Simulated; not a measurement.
# Zn, r2SCAN: a self-consistent calculation at fixed positions

Program: an electronic-structure code (development build), plane waves with its own PAW datasets. The system is an isolated atom, molecule or cluster in a periodic box.

## Input

Lengths are in Å, energies in eV and positions fractional. Keys for the starting density, mixing and convergence are left out.

```yaml
crystal:
  lattice:
    - [11.923055, 0.0, 0.0]
    - [0.0, 9.769871, 0.0]
    - [0.0, 0.0, 9.396774]
  atoms:
    - { symbol: Zn, position: [0.669246, 0.651742, 0.844058] }
kpoints:
  mp_grid: { grid: [1, 1, 1], shift: [0.0, 0.0, 0.0] }
magnetization:
  spin_polarized: false
scf:
  occupations: { method: fermi_dirac }
  lower_state_search: "off"
hamiltonian:
  pseudopotentials: { kind: paw }
  xc: r2scan
basis:
  ecutwfc: 500
```

## Result

- Free energy: -3324.2001 eV per cell, -3324.2001 eV per atom (its zero depends on the PAW datasets)
- Energy extrapolated to zero smearing: -3324.2001 eV per cell
- Valence electrons: 12
- k-points at the start of the run: 1
- Spin: not polarised

Electrons near each atom are the smooth valence density's integral over a sphere (radii in Å: Zn 1.40). The spheres may overlap, only waves up to 11 Å⁻¹ are summed, and the values aren't ionic charges.

| Atom | Electrons |
|---|---|
| Zn 1 | 10.82 |

Long-wave Fourier components of the smooth valence density, as its integral over the cell times exp(-iG·r), in electrons:

| h k l | d, Å | Re | Im |
|---|---|---|---|
| 1 0 0 | 11.923 | -5.67 | 10.2 |
| 0 1 0 | 9.770 | -6.65 | 9.37 |
| 0 0 1 | 9.397 | 6.38 | 9.51 |
| 1 1 0 | 7.557 | -4.83 | -10.1 |
| 1 -1 0 | 7.557 | 11.1 | -1.23 |
| 1 0 1 | 7.380 | -11.1 | 0.93 |
| 1 0 -1 | 7.380 | 5.07 | 9.93 |
| 0 1 1 | 6.773 | -11.0 | -0.29 |
| 0 1 -1 | 6.773 | 3.90 | 10.3 |
| 2 0 0 | 5.962 | -5.68 | -9.14 |
| 1 1 1 | 5.889 | 5.46 | -9.24 |
| 1 1 -1 | 5.889 | -10.6 | -1.55 |
| 1 -1 1 | 5.889 | 6.92 | 8.20 |
| 1 -1 -1 | 5.889 | 4.97 | -9.52 |

This state isn't known to be the ground state.
